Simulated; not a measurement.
# Li5O5Sb, PBE: a self-consistent calculation at fixed positions

Program: an electronic-structure code (development build), plane waves with its own PAW datasets. The cell matches entry 1530019 of the Crystallography Open Database, at 0.996 times its volume per atom.

## Input

Lengths are in Å, energies in eV and positions fractional. Keys for the starting density, mixing and convergence are left out.

```yaml
crystal:
  lattice:
    - [0.0, 3.97835, 0.0]
    - [4.855105, -1.989175, 0.0]
    - [1.88683, 0.0, -5.467365]
  atoms:
    - { symbol: Li, position: [0.307, 0.614, 0.853] }
    - { symbol: Li, position: [0.693, 0.386, 0.147] }
    - { symbol: O, position: [0.1426, 0.2852, 0.1736] }
    - { symbol: O, position: [0.8574, 0.7148, 0.8264] }
    - { symbol: Sb, position: [0.0, 0.0, 0.0] }
    - { symbol: O, position: [0.1576, 0.3152, 0.686] }
    - { symbol: O, position: [0.8424, 0.6848, 0.314] }
    - { symbol: Li, position: [0.0, 0.0, 0.5] }
    - { symbol: Li, position: [0.286, 0.572, 0.346] }
    - { symbol: Li, position: [0.714, 0.428, 0.654] }
    - { symbol: O, position: [0.5, 0.0, 0.0] }
kpoints:
  mp_grid: { grid: [5, 4, 4], shift: [0.0, 0.0, 0.0] }
magnetization:
  spin_polarized: false
scf:
  occupations: { method: fermi_dirac, width: 0.0268 }
  lower_state_search: "off"
hamiltonian:
  pseudopotentials: { kind: paw }
  xc: pbe
basis:
  ecutwfc: 420
```

## Result

- Free energy: -10353.1127 eV per cell, -941.1921 eV per atom (its zero depends on the PAW datasets)
- Energy extrapolated to zero smearing: -10353.1127 eV per cell
- Valence electrons: 60
- k-points at the start of the run: 42
- Spin: not polarised

Electrons near each atom are the smooth valence density's integral over a sphere (radii in Å: Li 1.40, O 0.95, Sb 1.40). The spheres may overlap, only waves up to 11 Å⁻¹ are summed, and the values aren't ionic charges.

| Atom | Electrons |
|---|---|
| Li 1 | 3.59 |
| Li 2 | 3.59 |
| O 3 | 5.78 |
| O 4 | 5.78 |
| Sb 5 | 14.16 |
| O 6 | 5.77 |
| O 7 | 5.77 |
| Li 8 | 3.46 |
| Li 9 | 3.58 |
| Li 10 | 3.58 |
| O 11 | 5.81 |

Long-wave Fourier components of the smooth valence density, as its integral over the cell times exp(-iG·r), in electrons:

| h k l | d, Å | Re | Im |
|---|---|---|---|
| 0 0 1 | 5.467 | 16.4 | 0.00 |
| 0 1 0 | 4.590 | 4.54 | 0.00 |
| 0 1 1 | 4.267 | 13.9 | 0.00 |
| 1 0 0 | 3.650 | 16.7 | 0.00 |
| 1 -1 0 | 3.650 | 16.7 | 0.00 |
| 1 0 1 | 3.236 | 3.28 | 0.00 |
| 1 -1 -1 | 3.236 | 3.27 | 0.00 |
| 0 1 -1 | 3.058 | 13.1 | 0.00 |
| 1 0 -1 | 2.869 | 1.90 | 0.00 |
| 1 -1 1 | 2.869 | 1.90 | 0.00 |
| 0 1 2 | 2.781 | 3.16 | 0.00 |
| 0 0 2 | 2.734 | 0.88 | 0.00 |
| 1 1 1 | 2.466 | 1.14 | 0.00 |
| 1 -2 -1 | 2.466 | 1.14 | 0.00 |

This state isn't known to be the ground state.
